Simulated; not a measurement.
# P20, PBE: a self-consistent calculation at fixed positions

Program: an electronic-structure code (development build), plane waves with its own PAW datasets. The cell is a slab in vacuum. It was generated, and needn't be a real material.

## Input

Lengths are in Å, energies in eV and positions fractional. Keys for the starting density, mixing and convergence are left out.

```yaml
crystal:
  lattice:
    - [5.558491, 0.0, 0.0]
    - [-2.228325, 6.672241, 0.0]
    - [0.0, 0.0, 20.90233]
  atoms:
    - { symbol: P, position: [0.008524, 0.885034, 0.027881] }
    - { symbol: P, position: [0.479948, 0.10566, 0.141406] }
    - { symbol: P, position: [0.027748, 0.337159, 0.251557] }
    - { symbol: P, position: [0.521167, 0.62422, 0.344988] }
    - { symbol: P, position: [0.005255, 0.875239, 0.448111] }
    - { symbol: P, position: [0.380418, 0.861833, 0.037438] }
    - { symbol: P, position: [0.894352, 0.098366, 0.150488] }
    - { symbol: P, position: [0.359518, 0.340956, 0.248654] }
    - { symbol: P, position: [0.958091, 0.631503, 0.360705] }
    - { symbol: P, position: [0.45102, 0.867572, 0.465669] }
    - { symbol: P, position: [0.535397, 0.414623, 0.084676] }
    - { symbol: P, position: [0.979306, 0.674655, 0.174345] }
    - { symbol: P, position: [0.487532, 0.868554, 0.281988] }
    - { symbol: P, position: [0.999288, 0.138314, 0.383468] }
    - { symbol: P, position: [0.547638, 0.391376, 0.490915] }
    - { symbol: P, position: [0.016048, 0.332385, 0.06849] }
    - { symbol: P, position: [0.601422, 0.645178, 0.156501] }
    - { symbol: P, position: [0.02262, 0.852491, 0.268636] }
    - { symbol: P, position: [0.576258, 0.152936, 0.369021] }
    - { symbol: P, position: [0.074113, 0.374225, 0.474029] }
kpoints:
  mp_grid: { grid: [4, 3, 1], shift: [0.5, 0.5, 0.0] }
magnetization:
  spin_polarized: false
scf:
  occupations: { method: fermi_dirac }
  lower_state_search: "off"
hamiltonian:
  pseudopotentials: { kind: paw }
  xc: pbe
basis:
  ecutwfc: 420
```

## Result

- Free energy: -15099.7790 eV per cell, -754.9889 eV per atom (its zero depends on the PAW datasets)
- Energy extrapolated to zero smearing: -15099.6152 eV per cell
- Valence electrons: 100
- k-points at the start of the run: 6
- Spin: not polarised

Electrons near each atom are the smooth valence density's integral over a sphere (radii in Å: P 1.39). The spheres may overlap, only waves up to 11 Å⁻¹ are summed, and the values aren't ionic charges.

| Atom | Electrons |
|---|---|
| P 1 | 4.18 |
| P 2 | 4.25 |
| P 3 | 4.75 |
| P 4 | 4.32 |
| P 5 | 4.27 |
| P 6 | 4.22 |
| P 7 | 4.33 |
| P 8 | 4.74 |
| P 9 | 4.24 |
| P 10 | 3.91 |
| P 11 | 4.40 |
| P 12 | 4.52 |
| P 13 | 4.33 |
| P 14 | 4.37 |
| P 15 | 3.84 |
| P 16 | 4.06 |
| P 17 | 4.68 |
| P 18 | 4.32 |
| P 19 | 4.07 |
| P 20 | 4.00 |

Long-wave Fourier components of the smooth valence density, as its integral over the cell times exp(-iG·r), in electrons:

| h k l | d, Å | Re | Im |
|---|---|---|---|
| 0 0 1 | 20.902 | -4.40 | -60.4 |
| 0 0 2 | 10.451 | 3.28 | -0.48 |
| 0 0 3 | 6.967 | -4.19 | -17.8 |
| 0 1 0 | 6.672 | 2.07 | 1.26 |
| 0 1 1 | 6.356 | 2.99 | 0.43 |
| 0 1 -1 | 6.356 | 0.97 | 1.54 |
| 0 1 2 | 5.624 | -1.10 | 1.43 |
| 0 1 -2 | 5.624 | 5.69 | -3.38 |
| 1 0 0 | 5.272 | 2.38 | -0.78 |
| 0 0 4 | 5.226 | 2.01 | -0.78 |
| 1 0 1 | 5.112 | 1.26 | -1.78 |
| 1 0 -1 | 5.112 | -0.40 | 1.70 |
| 1 -1 0 | 4.973 | 2.71 | -0.82 |
| 1 -1 1 | 4.838 | 0.89 | -4.22 |

This state isn't known to be the ground state.
